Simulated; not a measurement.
# Gd5Br8, r2SCAN: a self-consistent calculation at fixed positions

Program: an electronic-structure code (development build), plane waves with its own PAW datasets. The cell is strained, with displaced atoms. It was generated, and needn't be a real material.

## Input

Lengths are in Å, energies in eV and positions fractional. Keys for the starting density, mixing and convergence are left out.

```yaml
crystal:
  lattice:
    - [0.023455, 3.87325, -0.077079]
    - [1.022636, -2.125318, 9.790445]
    - [10.281638, -1.873225, -0.134257]
  atoms:
    - { symbol: Gd, position: [0.553305, 0.62126, 0.39817] }
    - { symbol: Gd, position: [0.530696, 0.371366, 0.622152] }
    - { symbol: Br, position: [0.020291, 0.174944, 0.744756] }
    - { symbol: Br, position: [0.089419, 0.848529, 0.258824] }
    - { symbol: Br, position: [0.701656, 0.18563, 0.102368] }
    - { symbol: Br, position: [0.372898, 0.831837, 0.895377] }
    - { symbol: Gd, position: [0.967328, 0.997756, 0.001902] }
    - { symbol: Br, position: [0.351067, 0.517316, 0.175206] }
    - { symbol: Br, position: [0.745131, 0.496571, 0.826183] }
    - { symbol: Br, position: [0.349151, 0.156701, 0.456066] }
    - { symbol: Br, position: [0.645833, 0.86406, 0.564214] }
    - { symbol: Gd, position: [0.843949, 0.366542, 0.319135] }
    - { symbol: Gd, position: [0.137323, 0.648795, 0.688841] }
kpoints:
  mp_grid: { grid: [5, 2, 2], shift: [0.5, 0.0, 0.5] }
magnetization:
  spin_polarized: false
scf:
  occupations: { method: fermi_dirac }
  lower_state_search: standard
hamiltonian:
  pseudopotentials: { kind: paw }
  xc: r2scan
basis:
  ecutwfc: 500
```

## Result

- Free energy: -69055.6088 eV per cell, -5311.9699 eV per atom (its zero depends on the PAW datasets)
- Energy extrapolated to zero smearing: -69055.4336 eV per cell
- Valence electrons: 146
- k-points at the start of the run: 10
- Spin: not polarised

Electrons near each atom are the smooth valence density's integral over a sphere (radii in Å: Gd 1.40, Br 1.40). The spheres may overlap, only waves up to 11 Å⁻¹ are summed, and the values aren't ionic charges.

| Atom | Electrons |
|---|---|
| Gd 1 | 15.96 |
| Gd 2 | 16.01 |
| Br 3 | 6.17 |
| Br 4 | 6.13 |
| Br 5 | 6.19 |
| Br 6 | 6.23 |
| Gd 7 | 15.87 |
| Br 8 | 6.28 |
| Br 9 | 6.40 |
| Br 10 | 6.15 |
| Br 11 | 6.11 |
| Gd 12 | 15.92 |
| Gd 13 | 16.03 |

Long-wave Fourier components of the smooth valence density, as its integral over the cell times exp(-iG·r), in electrons:

| h k l | d, Å | Re | Im |
|---|---|---|---|
| 0 0 1 | 10.253 | -19.0 | 2.59 |
| 0 1 0 | 9.762 | -20.8 | -0.05 |
| 0 1 1 | 7.408 | 26.3 | 0.56 |
| 0 1 -1 | 6.775 | 39.1 | 0.20 |
| 0 0 2 | 5.127 | -6.12 | -0.75 |
| 0 2 0 | 4.881 | 5.29 | 1.84 |
| 0 1 2 | 4.715 | 21.4 | -1.84 |
| 0 2 1 | 4.568 | 24.2 | -3.33 |
| 0 1 -2 | 4.381 | 34.6 | 2.17 |
| 0 2 -1 | 4.262 | 10.7 | 4.28 |
| 1 -1 -1 | 3.762 | -5.38 | 10.2 |
| 1 -1 0 | 3.760 | 4.38 | -5.23 |
| 1 0 0 | 3.728 | -0.60 | 8.83 |
| 0 2 2 | 3.704 | 15.6 | 0.11 |

This state isn't known to be the ground state.
